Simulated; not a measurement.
# As2SrRu2, a composed functional: a self-consistent calculation at fixed positions

Program: an electronic-structure code (development build), plane waves with its own PAW datasets. The cell is a known structure type with other elements put in, then strained and with its atoms displaced. It was generated, and needn't be a real material.

## Input

Lengths are in Å, energies in eV and positions fractional. Keys for the starting density, mixing and convergence are left out.

```yaml
crystal:
  lattice:
    - [-0.000441, 4.220159, 0.004257]
    - [4.221236, -0.000441, 0.000746]
    - [2.109368, 2.103983, -5.812885]
  atoms:
    - { symbol: As, position: [0.370821, 0.386738, 0.254451] }
    - { symbol: As, position: [0.603696, 0.625506, 0.757836] }
    - { symbol: Sr, position: [0.001941, 0.992471, 0.004523] }
    - { symbol: Ru, position: [0.750023, 0.242081, 0.499542] }
    - { symbol: Ru, position: [0.23958, 0.755021, 0.491347] }
kpoints:
  mp_grid: { grid: [3, 3, 2], shift: [0, 0, 0] }
magnetization:
  spin_polarized: false
scf:
  occupations: { method: fermi_dirac }
hamiltonian:
  pseudopotentials: { kind: paw }
  xc: { preset: r2scan0, exx: 0.334 }
basis:
  ecutwfc: 500
```

## Result

The hybrid ran on the mesh above. Its free energy and density were then corrected to a 5×5×3 mesh, by adding the change that an r2SCAN run showed between the two meshes.

- Free energy: -25061.5042 eV per cell, -5012.3008 eV per atom (its zero depends on the PAW datasets)
- Valence electrons: 72
- k-points at the start of the run: 10
- Spin: not polarised

Electrons near each atom are the smooth valence density's integral over a sphere (radii in Å: As 1.40, Sr 1.40, Ru 1.40). The spheres may overlap, only waves up to 11 Å⁻¹ are summed, and the values aren't ionic charges.

| Atom | Electrons |
|---|---|
| As 1 | 14.27 |
| As 2 | 14.16 |
| Sr 3 | 8.00 |
| Ru 4 | 15.13 |
| Ru 5 | 15.13 |

Long-wave Fourier components of the smooth valence density, as its integral over the cell times exp(-iG·r), in electrons:

| h k l | d, Å | Re | Im |
|---|---|---|---|
| 0 0 1 | 5.815 | -19.9 | -1.02 |
| 1 0 0 | 3.970 | -10.5 | -1.45 |
| 0 1 0 | 3.968 | -10.1 | 0.96 |
| 0 1 1 | 3.967 | -10.3 | 1.33 |
| 1 0 1 | 3.965 | -11.1 | -1.00 |
| 1 -1 0 | 2.985 | 5.26 | 1.66 |
| 1 1 1 | 2.984 | 5.27 | -1.28 |
| 0 0 2 | 2.908 | 3.27 | 2.36 |
| 1 0 -1 | 2.858 | 16.9 | 1.58 |
| 0 1 -1 | 2.856 | 16.1 | 0.36 |
| 0 1 2 | 2.855 | 17.9 | -1.65 |
| 1 0 2 | 2.852 | 20.0 | -0.12 |
| 1 1 0 | 2.657 | 22.7 | 0.93 |
| 1 -1 -1 | 2.657 | 21.6 | -0.14 |

This state isn't known to be the ground state.
